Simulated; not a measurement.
# BSb2Ru6, a composed functional: a self-consistent calculation at fixed positions

Program: an electronic-structure code (development build), plane waves with its own PAW datasets. The cell is a known structure type with other elements put in, at an estimated volume. It was generated, and needn't be a real material.

## Input

Lengths are in Å, energies in eV and positions fractional. Keys for the starting density, mixing and convergence are left out.

```yaml
crystal:
  lattice:
    - [6.8546475, 0.0, 0.0]
    - [-3.42732425, 5.93630493, 0.0]
    - [0.0, 0.0, 3.25048425]
  atoms:
    - { symbol: B, position: [0.0, 0.0, 0.5] }
    - { symbol: Sb, position: [0.3333, 0.6667, 0.0] }
    - { symbol: Sb, position: [0.6667, 0.3333, 0.0] }
    - { symbol: Ru, position: [0.608, 0.0, 0.5] }
    - { symbol: Ru, position: [0.392, 0.392, 0.5] }
    - { symbol: Ru, position: [0.0, 0.608, 0.5] }
    - { symbol: Ru, position: [0.247, 0.0, 0.0] }
    - { symbol: Ru, position: [0.753, 0.753, 0.0] }
    - { symbol: Ru, position: [0.0, 0.247, 0.0] }
kpoints:
  mp_grid: { grid: [3, 3, 6], shift: [0.0, 0.0, 0.0] }
magnetization:
  spin_polarized: false
scf:
  occupations: { method: fermi_dirac }
  lower_state_search: "off"
hamiltonian:
  pseudopotentials: { kind: paw }
  xc: { exchange: rpbe, correlation: lyp }
basis:
  ecutwfc: 420
```

## Result

- Free energy: -48430.6628 eV per cell, -5381.1848 eV per atom (its zero depends on the PAW datasets)
- Energy extrapolated to zero smearing: -48430.4537 eV per cell
- Valence electrons: 129
- k-points at the start of the run: 16
- Spin: not polarised

Electrons near each atom are the smooth valence density's integral over a sphere (radii in Å: B 1.15, Sb 1.40, Ru 1.40). The spheres may overlap, only waves up to 11 Å⁻¹ are summed, and the values aren't ionic charges.

| Atom | Electrons |
|---|---|
| B 1 | 2.73 |
| Sb 2 | 13.62 |
| Sb 3 | 13.62 |
| Ru 4 | 15.27 |
| Ru 5 | 15.27 |
| Ru 6 | 15.27 |
| Ru 7 | 15.23 |
| Ru 8 | 15.23 |
| Ru 9 | 15.23 |

Long-wave Fourier components of the smooth valence density, as its integral over the cell times exp(-iG·r), in electrons:

| h k l | d, Å | Re | Im |
|---|---|---|---|
| 0 1 0 | 5.936 | -3.62 | 0.00 |
| 1 0 0 | 5.936 | -3.62 | 0.00 |
| 1 -1 0 | 5.936 | -3.63 | 0.00 |
| 1 1 0 | 3.427 | -3.70 | 2.95 |
| 1 -2 0 | 3.427 | -3.70 | 2.95 |
| 2 -1 0 | 3.427 | -3.70 | -2.95 |
| 0 0 1 | 3.251 | 17.2 | 0.00 |
| 0 2 0 | 2.968 | -3.38 | 0.00 |
| 2 0 0 | 2.968 | -3.38 | 0.00 |
| 2 -2 0 | 2.968 | -3.36 | 0.00 |
| 0 1 1 | 2.851 | 4.98 | 0.00 |
| 0 1 -1 | 2.851 | 4.98 | 0.00 |
| 1 0 1 | 2.851 | 4.98 | 0.00 |
| 1 0 -1 | 2.851 | 4.98 | 0.00 |

This state isn't known to be the ground state.
